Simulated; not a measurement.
# Sm3Cr3Mg3, r2SCAN: a self-consistent calculation at fixed positions

Program: an electronic-structure code (development build), plane waves with its own PAW datasets. The cell is a known structure type with other elements put in, then strained and with its atoms displaced. It was generated, and needn't be a real material.

## Input

Lengths are in Å, energies in eV and positions fractional. Keys for the starting density, mixing and convergence are left out.

```yaml
crystal:
  lattice:
    - [3.63546, 6.058393, 0.082637]
    - [-3.763196, 6.132141, 0.051353]
    - [0.019326, 0.04779, 4.440772]
  atoms:
    - { symbol: Sm, position: [0.570626, 0.426103, 0.988314] }
    - { symbol: Sm, position: [0.432029, 0.005327, 0.99835] }
    - { symbol: Sm, position: [0.997898, 0.567772, 0.002643] }
    - { symbol: Cr, position: [0.994293, 0.016416, 0.997151] }
    - { symbol: Mg, position: [0.234527, 0.771955, 0.514497] }
    - { symbol: Mg, position: [0.748751, 0.006796, 0.505622] }
    - { symbol: Mg, position: [0.987973, 0.246133, 0.498085] }
    - { symbol: Cr, position: [0.331295, 0.329972, 0.47872] }
    - { symbol: Cr, position: [0.665414, 0.671113, 0.513304] }
kpoints:
  mp_grid: { grid: [3, 3, 4], shift: [0.5, 0.0, 0.0] }
magnetization:
  spin_polarized: false
scf:
  occupations: { method: fermi_dirac }
  lower_state_search: standard
hamiltonian:
  pseudopotentials: { kind: paw }
  xc: r2scan
basis:
  ecutwfc: 500
```

## Result

- Free energy: -40678.4086 eV per cell, -4519.8232 eV per atom (its zero depends on the PAW datasets)
- Energy extrapolated to zero smearing: -40677.9824 eV per cell
- Valence electrons: 120
- k-points at the start of the run: 19
- Spin: not polarised

Electrons near each atom are the smooth valence density's integral over a sphere (radii in Å: Sm 1.40, Cr 1.40, Mg 1.40). The spheres may overlap, only waves up to 11 Å⁻¹ are summed, and the values aren't ionic charges.

| Atom | Electrons |
|---|---|
| Sm 1 | 13.74 |
| Sm 2 | 13.74 |
| Sm 3 | 13.72 |
| Cr 4 | 13.10 |
| Mg 5 | 9.06 |
| Mg 6 | 9.13 |
| Mg 7 | 9.14 |
| Cr 8 | 13.14 |
| Cr 9 | 13.14 |

Long-wave Fourier components of the smooth valence density, as its integral over the cell times exp(-iG·r), in electrons:

| h k l | d, Å | Re | Im |
|---|---|---|---|
| 0 1 0 | 6.382 | 0.04 | -2.68 |
| 1 0 0 | 6.266 | -1.16 | 1.44 |
| 1 1 0 | 6.093 | -1.71 | -0.77 |
| 0 0 1 | 4.440 | -1.32 | 1.38 |
| 1 -1 0 | 3.699 | 11.1 | -1.64 |
| 1 0 1 | 3.655 | 2.37 | -0.47 |
| 0 1 1 | 3.651 | 0.90 | -1.01 |
| 0 1 -1 | 3.638 | 5.65 | -1.83 |
| 1 1 1 | 3.626 | 5.80 | 2.07 |
| 1 2 0 | 3.592 | 13.8 | -3.17 |
| 1 0 -1 | 3.591 | 6.03 | 0.59 |
| 1 1 -1 | 3.551 | 2.32 | -1.89 |
| 2 1 0 | 3.530 | 13.6 | 0.32 |
| 0 2 0 | 3.191 | 12.6 | -1.09 |

This state isn't known to be the ground state.
